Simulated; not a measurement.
# FeS, PBE: a self-consistent calculation at fixed positions

Program: an electronic-structure code (development build), plane waves with its own PAW datasets. The cell is a known structure type with other elements put in, at an estimated volume. It was generated, and needn't be a real material.

## Input

Lengths are in Å, energies in eV and positions fractional. Keys for the starting density, mixing and convergence are left out.

```yaml
crystal:
  lattice:
    - [0.0, 2.573268, 2.573268]
    - [2.573268, 0.0, 2.573268]
    - [2.573268, 2.573268, 0.0]
  atoms:
    - { symbol: Fe, position: [0.0, 0.0, 0.0] }
    - { symbol: S, position: [0.5, 0.5, 0.5] }
kpoints:
  mp_grid: { grid: [6, 6, 6], shift: [0.0, 0.0, 0.0] }
magnetization:
  spin_polarized: false
scf:
  occupations: { method: fermi_dirac }
  lower_state_search: "off"
hamiltonian:
  pseudopotentials: { kind: paw }
  xc: pbe
basis:
  ecutwfc: 420
```

## Result

- Free energy: -5381.5492 eV per cell, -2690.7746 eV per atom (its zero depends on the PAW datasets)
- Energy extrapolated to zero smearing: -5381.4348 eV per cell
- Valence electrons: 22
- k-points at the start of the run: 16
- Spin: not polarised

Electrons near each atom are the smooth valence density's integral over a sphere (radii in Å: Fe 1.40, S 1.32). The spheres may overlap, only waves up to 11 Å⁻¹ are summed, and the values aren't ionic charges.

| Atom | Electrons |
|---|---|
| Fe 1 | 15.22 |
| S 2 | 5.26 |

Long-wave Fourier components of the smooth valence density, as the integral over the cell of the density times exp(-iG·r), in electrons:

| h k l | d, Å | Re | Im |
|---|---|---|---|
| 0 1 0 | 2.971 | 8.80 | 0.00 |
| 1 0 0 | 2.971 | 8.80 | 0.00 |
| 0 0 1 | 2.971 | 8.80 | 0.00 |
| 1 1 1 | 2.971 | 8.80 | 0.00 |
| 0 1 1 | 2.573 | 12.2 | 0.00 |
| 1 0 1 | 2.573 | 12.2 | 0.00 |
| 1 1 0 | 2.573 | 12.2 | 0.00 |
| 1 -1 0 | 1.820 | 8.13 | 0.00 |
| 0 1 -1 | 1.820 | 8.13 | 0.00 |
| 1 0 -1 | 1.820 | 8.13 | 0.00 |
| 1 2 1 | 1.820 | 8.13 | 0.00 |
| 2 1 1 | 1.820 | 8.13 | 0.00 |
| 1 1 2 | 1.820 | 8.13 | 0.00 |
| 0 2 1 | 1.552 | 6.26 | 0.00 |

This state isn't known to be the ground state. Spin polarisation was switched off, and a magnetic state may lie much lower.
